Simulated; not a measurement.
# TiNaS2, r2SCAN with spin-orbit coupling: a self-consistent calculation at fixed positions

Program: an electronic-structure code (development build), plane waves with its own PAW datasets. The cell is strained, with displaced atoms. It was generated, and needn't be a real material.

## Input

Lengths are in Å, energies in eV and positions fractional. Keys for the starting density, mixing and convergence are left out.

```yaml
crystal:
  lattice:
    - [1.872135, 3.135342, -0.027386]
    - [-1.660811, 3.013334, 0.104344]
    - [-1.991749, 1.051636, 7.080692]
  atoms:
    - { symbol: Ti, position: [0.029529, 0.007595, 0.998964], spin: 1, spin_axis: [0.51265, 0.85856, -0.0075] }
    - { symbol: Na, position: [0.51818, 0.998885, 0.481355] }
    - { symbol: S, position: [0.258159, 0.474577, 0.827169] }
    - { symbol: S, position: [0.699528, 0.547905, 0.171906] }
kpoints:
  mp_grid: { grid: [6, 6, 3], shift: [0.0, 0.5, 0.5] }
magnetization:
  noncollinear: true
  spin_orbit: true
scf:
  occupations: { method: fermi_dirac }
hamiltonian:
  pseudopotentials: { kind: paw_fr }
  xc: r2scan
basis:
  ecutwfc: 500
```

## Result

- Free energy: -5808.5780 eV per cell, -1452.1445 eV per atom (its zero depends on the PAW datasets)
- Energy extrapolated to zero smearing: -5808.5603 eV per cell
- Valence electrons: 33
- k-points at the start of the run: 108
- Spin: spinor wavefunctions
- Total spin moment of the cell: about (0.5, 0.8, 0.0) μB

Electrons near each atom are the smooth valence density's integral over a sphere (radii in Å: Ti 1.40, Na 1.40, S 1.32). The spheres may overlap, only waves up to 11 Å⁻¹ are summed, and the values aren't ionic charges. The spin moments are the program's own, under a smooth weight round each atom that overlaps its neighbours', so an atom can show some of a neighbour's spin and they needn't add up to the total.

| Atom | Electrons | Spin moment (x, y, z), μB |
|---|---|---|
| Ti 1 | 11.36 | 0.35, 0.59, -0.01 |
| Na 2 | 8.19 | 0.01, 0.01, 0.00 |
| S 3 | 5.58 | 0.02, 0.03, 0.00 |
| S 4 | 5.61 | 0.02, 0.03, 0.00 |

Long-wave Fourier components of the smooth valence density, as the integral over the cell of the density times exp(-iG·r), in electrons:

| h k l | d, Å | Re | Im |
|---|---|---|---|
| 0 0 1 | 6.985 | 7.41 | -0.88 |
| 0 0 2 | 3.493 | 11.0 | 1.72 |
| 1 0 0 | 3.091 | -0.36 | -0.77 |
| 1 0 -1 | 3.061 | 8.49 | -3.72 |
| 1 1 0 | 3.023 | 0.27 | -1.02 |
| 1 1 1 | 2.968 | 8.88 | -1.92 |
| 0 1 1 | 2.967 | -0.72 | -1.02 |
| 0 1 0 | 2.796 | 8.78 | 0.05 |
| 0 1 2 | 2.670 | 15.9 | 1.09 |
| 1 0 1 | 2.639 | 15.9 | -0.72 |
| 1 1 -1 | 2.615 | 15.9 | -2.73 |
| 1 0 -2 | 2.584 | -2.36 | 0.45 |
| 1 1 2 | 2.510 | -2.96 | -2.38 |
| 0 1 -1 | 2.336 | -2.08 | 0.48 |

This state isn't known to be the ground state.
